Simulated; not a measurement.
# Cl6PtMn, r2SCAN: a self-consistent calculation at fixed positions

Program: an electronic-structure code (development build), plane waves with its own PAW datasets. The cell is a known structure type with other elements put in, at an estimated volume. It was generated, and needn't be a real material.

## Input

Lengths are in Å, energies in eV and positions fractional. Keys for the starting density, mixing and convergence are left out.

```yaml
crystal:
  lattice:
    - [6.433924, 0.0, 0.0]
    - [-3.216962, 5.571943, 0.0]
    - [0.0, -3.714624, 5.995722]
  atoms:
    - { symbol: Cl, position: [0.239, 0.888, 0.76] }
    - { symbol: Cl, position: [0.872, 0.111, 0.76] }
    - { symbol: Cl, position: [0.649, 0.521, 0.76] }
    - { symbol: Cl, position: [0.761, 0.112, 0.24] }
    - { symbol: Cl, position: [0.128, 0.889, 0.24] }
    - { symbol: Cl, position: [0.351, 0.479, 0.24] }
    - { symbol: Pt, position: [0.0, 0.0, 0.0] }
    - { symbol: Mn, position: [0.5, 0.0, 0.5] }
kpoints:
  mp_grid: { grid: [4, 4, 3], shift: [0.0, 0.0, 0.5] }
magnetization:
  spin_polarized: false
scf:
  occupations: { method: cold, width: 0.018 }
  lower_state_search: "off"
hamiltonian:
  pseudopotentials: { kind: paw }
  xc: r2scan
basis:
  ecutwfc: 500
```

## Result

- Free energy: -22944.5257 eV per cell, -2868.0657 eV per atom (its zero depends on the PAW datasets)
- Energy extrapolated to zero smearing: -22944.5253 eV per cell
- Valence electrons: 75
- k-points at the start of the run: 26
- Spin: not polarised

Electrons near each atom are the smooth valence density's integral over a sphere (radii in Å: Cl 1.28, Pt 1.40, Mn 1.40). The spheres may overlap, only waves up to 11 Å⁻¹ are summed, and the values aren't ionic charges.

| Atom | Electrons |
|---|---|
| Cl 1 | 6.17 |
| Cl 2 | 6.17 |
| Cl 3 | 6.17 |
| Cl 4 | 6.17 |
| Cl 5 | 6.17 |
| Cl 6 | 6.17 |
| Pt 7 | 16.88 |
| Mn 8 | 13.76 |

Long-wave Fourier components of the smooth valence density, as its integral over the cell times exp(-iG·r), in electrons:

| h k l | d, Å | Re | Im |
|---|---|---|---|
| 0 0 1 | 5.996 | 4.45 | 0.00 |
| 0 1 -1 | 5.322 | 3.91 | 0.00 |
| 1 0 0 | 5.322 | 3.91 | 0.00 |
| 1 -1 0 | 5.322 | 3.91 | 0.00 |
| 0 1 0 | 4.737 | 32.2 | 0.00 |
| 1 0 -1 | 4.737 | 32.2 | 0.00 |
| 1 -1 1 | 4.737 | 32.2 | 0.00 |
| 0 1 -2 | 3.499 | 18.7 | 0.00 |
| 1 0 1 | 3.499 | 18.7 | 0.00 |
| 1 -1 -1 | 3.499 | 18.7 | 0.00 |
| 1 1 -1 | 3.217 | 11.8 | 0.00 |
| 1 -2 1 | 3.217 | 11.8 | 0.00 |
| 2 -1 0 | 3.217 | 11.8 | 0.00 |
| 0 1 1 | 3.022 | -0.26 | 0.00 |

This state isn't known to be the ground state.
